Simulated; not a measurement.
# Ag2Sn2, r2SCAN: a self-consistent calculation at fixed positions

Program: an electronic-structure code (development build), plane waves with its own PAW datasets. The cell is a known structure type with other elements put in, then strained and with its atoms displaced. It was generated, and needn't be a real material.

## Input

Lengths are in Å, energies in eV and positions fractional. Keys for the starting density, mixing and convergence are left out.

```yaml
crystal:
  lattice:
    - [4.331072, -0.00012, -0.00589]
    - [-2.16564, 3.753418, -0.006197]
    - [-0.007149, -0.012814, 5.261546]
  atoms:
    - { symbol: Ag, position: [0.012505, 0.030841, 0.996317] }
    - { symbol: Ag, position: [0.008376, 0.024242, 0.486641] }
    - { symbol: Sn, position: [0.31319, 0.645527, 0.207156] }
    - { symbol: Sn, position: [0.699953, 0.376934, 0.767842] }
kpoints:
  mp_grid: { grid: [5, 5, 4], shift: [0.0, 0.0, 0.5] }
magnetization:
  spin_polarized: false
scf:
  occupations: { method: cold, width: 0.0117 }
  lower_state_search: "off"
hamiltonian:
  pseudopotentials: { kind: paw }
  xc: r2scan
basis:
  ecutwfc: 500
```

## Result

- Free energy: -27284.3419 eV per cell, -6821.0855 eV per atom (its zero depends on the PAW datasets)
- Energy extrapolated to zero smearing: -27284.3419 eV per cell
- Valence electrons: 66
- k-points at the start of the run: 50
- Spin: not polarised

Electrons near each atom are the smooth valence density's integral over a sphere (radii in Å: Ag 1.40, Sn 1.40). The spheres may overlap, only waves up to 11 Å⁻¹ are summed, and the values aren't ionic charges.

| Atom | Electrons |
|---|---|
| Ag 1 | 18.44 |
| Ag 2 | 18.24 |
| Sn 3 | 12.29 |
| Sn 4 | 12.25 |

Long-wave Fourier components of the smooth valence density, as its integral over the cell times exp(-iG·r), in electrons:

| h k l | d, Å | Re | Im |
|---|---|---|---|
| 0 0 1 | 5.261 | 4.32 | -0.66 |
| 0 1 0 | 3.753 | 15.8 | -4.09 |
| 1 -1 0 | 3.752 | 19.7 | 2.84 |
| 1 0 0 | 3.751 | 22.1 | -1.62 |
| 0 1 -1 | 3.063 | -14.0 | 2.35 |
| 1 0 -1 | 3.061 | 14.1 | -1.24 |
| 1 -1 1 | 3.055 | 12.8 | 0.81 |
| 1 -1 -1 | 3.054 | -15.8 | 1.75 |
| 0 1 1 | 3.049 | 9.83 | -1.23 |
| 1 0 1 | 3.048 | -16.2 | -1.72 |
| 0 0 2 | 2.631 | 9.30 | 0.33 |
| 1 -2 0 | 2.167 | 28.8 | 6.23 |
| 1 1 0 | 2.167 | 28.6 | -5.57 |
| 2 -1 0 | 2.166 | 29.9 | 0.64 |

This state isn't known to be the ground state.
